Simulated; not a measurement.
# SbCa, r2SCAN: a self-consistent calculation at fixed positions

Program: an electronic-structure code (development build), plane waves with its own PAW datasets. The cell is a known structure type with other elements put in, then strained and with its atoms displaced. It was generated, and needn't be a real material.

## Input

Lengths are in Å, energies in eV and positions fractional. Keys for the starting density, mixing and convergence are left out.

```yaml
crystal:
  lattice:
    - [0.032966, 3.219568, 3.219133]
    - [3.282339, 0.036276, 3.215823]
    - [3.240247, 3.174165, 0.078369]
  atoms:
    - { symbol: Sb, position: [0.48274, 0.501518, 0.540253] }
    - { symbol: Ca, position: [0.92994, 0.01948, 0.053408] }
kpoints:
  mp_grid: { grid: [5, 5, 5], shift: [0.5, 0.0, 0.5] }
magnetization:
  spin_polarized: false
scf:
  occupations: { method: gaussian, width: 0.2443 }
  lower_state_search: "off"
hamiltonian:
  pseudopotentials: { kind: paw }
  xc: r2scan
basis:
  ecutwfc: 500
```

## Result

- Free energy: -8322.3392 eV per cell, -4161.1696 eV per atom (its zero depends on the PAW datasets)
- Energy extrapolated to zero smearing: -8322.2977 eV per cell
- Valence electrons: 25
- k-points at the start of the run: 63
- Spin: not polarised

Electrons near each atom are the smooth valence density's integral over a sphere (radii in Å: Sb 1.40, Ca 1.40). The spheres may overlap, only waves up to 11 Å⁻¹ are summed, and the values aren't ionic charges.

| Atom | Electrons |
|---|---|
| Sb 1 | 13.16 |
| Ca 2 | 8.40 |

Long-wave Fourier components of the smooth valence density, as its integral over the cell times exp(-iG·r), in electrons:

| h k l | d, Å | Re | Im |
|---|---|---|---|
| 1 1 1 | 3.752 | -3.82 | 1.50 |
| 1 0 0 | 3.702 | -4.49 | 1.66 |
| 0 1 0 | 3.695 | -3.96 | -0.70 |
| 0 0 1 | 3.631 | -3.91 | 0.46 |
| 0 1 1 | 3.244 | 14.5 | -5.07 |
| 1 0 1 | 3.178 | 15.0 | -0.74 |
| 1 1 0 | 3.177 | 14.8 | 2.73 |
| 1 2 1 | 2.297 | 11.0 | -1.71 |
| 2 1 1 | 2.276 | 10.6 | 1.44 |
| 1 -1 0 | 2.274 | 10.3 | 3.07 |
| 1 1 2 | 2.266 | 10.1 | -4.13 |
| 1 0 -1 | 2.244 | 9.25 | 5.30 |
| 0 1 -1 | 2.218 | 10.4 | 2.46 |
| 1 2 2 | 1.964 | -2.04 | 0.70 |

This state isn't known to be the ground state.
